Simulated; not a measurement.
# Hf2F2Ge2, PBE: a self-consistent calculation at fixed positions

Program: an electronic-structure code (development build), plane waves with its own PAW datasets. The cell is a known structure type with other elements put in, at an estimated volume. It was generated, and needn't be a real material.

## Input

Lengths are in Å, energies in eV and positions fractional. Keys for the starting density, mixing and convergence are left out.

```yaml
crystal:
  lattice:
    - [3.369633, 0.0, 0.0]
    - [0.0, 3.369633, 0.0]
    - [0.0, 0.0, 7.401003]
  atoms:
    - { symbol: Hf, position: [0.0, 0.5, 0.241] }
    - { symbol: Hf, position: [0.5, 0.0, 0.759] }
    - { symbol: F, position: [0.0, 0.5, 0.62] }
    - { symbol: F, position: [0.5, 0.0, 0.38] }
    - { symbol: Ge, position: [0.0, 0.0, 0.0] }
    - { symbol: Ge, position: [0.5, 0.5, 0.0] }
kpoints:
  mp_grid: { grid: [5, 5, 3], shift: [0.5, 0.5, 0.5] }
magnetization:
  spin_polarized: false
scf:
  occupations: { method: fermi_dirac }
  lower_state_search: "off"
hamiltonian:
  pseudopotentials: { kind: paw }
  xc: pbe
basis:
  ecutwfc: 420
```

## Result

- Free energy: -41647.3218 eV per cell, -6941.2203 eV per atom (its zero depends on the PAW datasets)
- Energy extrapolated to zero smearing: -41647.2834 eV per cell
- Valence electrons: 94
- k-points at the start of the run: 12
- Spin: not polarised

Electrons near each atom are the smooth valence density's integral over a sphere (radii in Å: Hf 1.40, F 0.96, Ge 1.40). The spheres may overlap, only waves up to 11 Å⁻¹ are summed, and the values aren't ionic charges.

| Atom | Electrons |
|---|---|
| Hf 1 | 24.36 |
| Hf 2 | 24.36 |
| F 3 | 6.67 |
| F 4 | 6.67 |
| Ge 5 | 14.26 |
| Ge 6 | 14.26 |

Long-wave Fourier components of the smooth valence density, as its integral over the cell times exp(-iG·r), in electrons:

| h k l | d, Å | Re | Im |
|---|---|---|---|
| 0 0 1 | 7.401 | 19.1 | 0.00 |
| 0 0 2 | 3.700 | -16.6 | 0.00 |
| 0 1 1 | 3.067 | 0.00 | 27.8 |
| 0 1 -1 | 3.067 | 0.00 | -27.8 |
| 1 0 1 | 3.067 | 0.00 | -27.8 |
| 1 0 -1 | 3.067 | 0.00 | 27.8 |
| 0 1 2 | 2.491 | 0.00 | 13.3 |
| 0 1 -2 | 2.491 | 0.00 | -13.3 |
| 1 0 2 | 2.491 | 0.00 | -13.3 |
| 1 0 -2 | 2.491 | 0.00 | 13.3 |
| 0 0 3 | 2.467 | 17.7 | 0.00 |
| 1 1 0 | 2.383 | -21.7 | 0.00 |
| 1 -1 0 | 2.383 | -21.7 | 0.00 |
| 1 1 1 | 2.268 | 21.2 | 0.00 |

This state isn't known to be the ground state.
